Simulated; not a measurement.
# B11N12, r2SCAN: a self-consistent calculation at fixed positions

Program: an electronic-structure code (development build), plane waves with its own PAW datasets. The cell is a crystal's, with a point defect. It was generated, and needn't be a real material.

## Input

Lengths are in Å, energies in eV and positions fractional. Keys for the starting density, mixing and convergence are left out.

```yaml
crystal:
  lattice:
    - [0.0, 3.59179487, 3.59179487]
    - [3.59179487, 0.0, 3.59179487]
    - [5.38769231, 5.38769231, 0.0]
  atoms:
    - { symbol: B, position: [0.0, 0.0, 0.333333333] }
    - { symbol: B, position: [0.0, 0.0, 0.666666667] }
    - { symbol: B, position: [0.0, 0.5, 0.0] }
    - { symbol: B, position: [0.0, 0.5, 0.333333333] }
    - { symbol: B, position: [0.0, 0.5, 0.666666667] }
    - { symbol: B, position: [0.5, 0.0, 0.0] }
    - { symbol: B, position: [0.5, 0.0, 0.333333333] }
    - { symbol: B, position: [0.5, 0.0, 0.666666667] }
    - { symbol: B, position: [0.5, 0.5, 0.0] }
    - { symbol: B, position: [0.5, 0.5, 0.333333333] }
    - { symbol: B, position: [0.5, 0.5, 0.666666667] }
    - { symbol: "N", position: [0.125828429, 0.125828429, 0.083885619], spin: 0.75 }
    - { symbol: "N", position: [0.125, 0.125, 0.416666667] }
    - { symbol: "N", position: [0.125828429, 0.125828429, 0.748343142], spin: 0.75 }
    - { symbol: "N", position: [0.125828429, 0.622514713, 0.083885619], spin: 0.75 }
    - { symbol: "N", position: [0.125, 0.625, 0.416666667] }
    - { symbol: "N", position: [0.125, 0.625, 0.75] }
    - { symbol: "N", position: [0.622514713, 0.125828429, 0.083885619], spin: 0.75 }
    - { symbol: "N", position: [0.625, 0.125, 0.416666667] }
    - { symbol: "N", position: [0.625, 0.125, 0.75] }
    - { symbol: "N", position: [0.625, 0.625, 0.083333333] }
    - { symbol: "N", position: [0.625, 0.625, 0.416666667] }
    - { symbol: "N", position: [0.625, 0.625, 0.75] }
kpoints:
  mp_grid: { grid: [4, 4, 3], shift: [0.5, 0.5, 0.0] }
magnetization:
  spin_polarized: true
scf:
  occupations: { method: fermi_dirac }
hamiltonian:
  pseudopotentials: { kind: paw }
  xc: r2scan
basis:
  ecutwfc: 500
```

## Result

- Free energy: -6362.9212 eV per cell, -276.6487 eV per atom (its zero depends on the PAW datasets)
- Energy extrapolated to zero smearing: -6362.8852 eV per cell
- Valence electrons: 93
- k-points at the start of the run: 16
- Spin: collinear
- Total spin moment of the cell: about 1.8 μB

Electrons near each atom are the smooth valence density's integral over a sphere (radii in Å: B 1.15, N 1.02). The spheres may overlap, only waves up to 11 Å⁻¹ are summed, and the values aren't ionic charges. The spin moments are the program's own, from other spheres that don't overlap.

| Atom | Electrons | Spin moment, μB |
|---|---|---|
| B 1 | 4.36 | 0.00 |
| B 2 | 4.37 | -0.01 |
| B 3 | 4.35 | -0.01 |
| B 4 | 4.36 | 0.00 |
| B 5 | 4.37 | -0.01 |
| B 6 | 4.35 | -0.01 |
| B 7 | 4.36 | 0.00 |
| B 8 | 4.37 | -0.01 |
| B 9 | 4.35 | -0.01 |
| B 10 | 4.37 | 0.00 |
| B 11 | 4.37 | 0.00 |
| N 12 | 5.22 | 0.18 |
| N 13 | 5.54 | 0.05 |
| N 14 | 5.21 | 0.42 |
| N 15 | 5.22 | 0.26 |
| N 16 | 5.55 | 0.03 |
| N 17 | 5.56 | 0.01 |
| N 18 | 5.22 | 0.26 |
| N 19 | 5.55 | 0.03 |
| N 20 | 5.56 | 0.01 |
| N 21 | 5.55 | 0.00 |
| N 22 | 5.56 | 0.00 |
| N 23 | 5.56 | 0.00 |

Long-wave Fourier components of the smooth valence density, as its integral over the cell times exp(-iG·r), in electrons:

| h k l | d, Å | Re | Im |
|---|---|---|---|
| 0 0 1 | 6.221 | -2.45 | 0.00 |
| 1 1 1 | 4.399 | -2.09 | 0.03 |
| 0 1 1 | 4.147 | -2.00 | -0.02 |
| 1 0 1 | 4.147 | -2.00 | -0.02 |
| 0 1 0 | 4.147 | -2.01 | -0.02 |
| 1 0 0 | 4.147 | -2.01 | -0.02 |
| 1 1 2 | 3.592 | -1.73 | 0.01 |
| 1 1 0 | 3.592 | -1.77 | 0.01 |
| 0 0 2 | 3.111 | -1.50 | -0.01 |
| 0 1 2 | 3.018 | -1.41 | 0.00 |
| 1 0 2 | 3.018 | -1.41 | 0.00 |
| 0 1 -1 | 3.018 | -1.35 | 0.00 |
| 1 0 -1 | 3.018 | -1.35 | 0.00 |
| 1 1 3 | 2.540 | -0.97 | 0.00 |

This state isn't known to be the ground state.
